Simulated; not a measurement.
# In4Se4, r2SCAN: a self-consistent calculation at fixed positions

Program: an electronic-structure code (development build), plane waves with its own PAW datasets. The cell is a known structure type with other elements put in, at an estimated volume. It was generated, and needn't be a real material.

## Input

Lengths are in Å, energies in eV and positions fractional. Keys for the starting density, mixing and convergence are left out.

```yaml
crystal:
  lattice:
    - [4.642195, 0.0, 0.0]
    - [0.0, 11.119117, 0.0]
    - [0.0, 0.0, 4.116644]
  atoms:
    - { symbol: In, position: [0.125, 0.121, 0.0] }
    - { symbol: In, position: [0.875, 0.879, 0.0] }
    - { symbol: In, position: [0.625, 0.379, 0.5] }
    - { symbol: In, position: [0.375, 0.621, 0.5] }
    - { symbol: Se, position: [0.995, 0.355, 0.0] }
    - { symbol: Se, position: [0.005, 0.645, 0.0] }
    - { symbol: Se, position: [0.495, 0.145, 0.5] }
    - { symbol: Se, position: [0.505, 0.855, 0.5] }
kpoints:
  mp_grid: { grid: [4, 2, 5], shift: [0.5, 0.0, 0.0] }
magnetization:
  spin_polarized: false
scf:
  occupations: { method: fermi_dirac }
  lower_state_search: "off"
hamiltonian:
  pseudopotentials: { kind: paw }
  xc: r2scan
basis:
  ecutwfc: 500
```

## Result

- Free energy: -44364.8010 eV per cell, -5545.6001 eV per atom (its zero depends on the PAW datasets)
- Energy extrapolated to zero smearing: -44364.8000 eV per cell
- Valence electrons: 116
- k-points at the start of the run: 12
- Spin: not polarised

Electrons near each atom are the smooth valence density's integral over a sphere (radii in Å: In 1.40, Se 1.40). The spheres may overlap, only waves up to 11 Å⁻¹ are summed, and the values aren't ionic charges.

| Atom | Electrons |
|---|---|
| In 1 | 11.38 |
| In 2 | 11.38 |
| In 3 | 11.38 |
| In 4 | 11.38 |
| Se 5 | 15.04 |
| Se 6 | 15.04 |
| Se 7 | 15.04 |
| Se 8 | 15.04 |

Long-wave Fourier components of the smooth valence density, as its integral over the cell times exp(-iG·r), in electrons:

| h k l | d, Å | Re | Im |
|---|---|---|---|
| 0 2 0 | 5.560 | -11.8 | 0.00 |
| 1 1 0 | 4.284 | -12.3 | 0.00 |
| 1 -1 0 | 4.284 | -12.3 | 0.00 |
| 0 1 1 | 3.861 | -4.42 | 0.00 |
| 0 1 -1 | 3.861 | -4.42 | 0.00 |
| 1 2 0 | 3.563 | -25.7 | 0.00 |
| 1 -2 0 | 3.563 | 25.7 | 0.00 |
| 1 0 1 | 3.080 | 66.3 | 0.00 |
| 1 0 -1 | 3.080 | 66.3 | 0.00 |
| 1 1 1 | 2.968 | -13.4 | 0.00 |
| 1 1 -1 | 2.968 | -13.4 | 0.00 |
| 1 -1 1 | 2.968 | 13.4 | 0.00 |
| 1 -1 -1 | 2.968 | 13.4 | 0.00 |
| 1 3 0 | 2.896 | 26.0 | 0.00 |

This state isn't known to be the ground state.
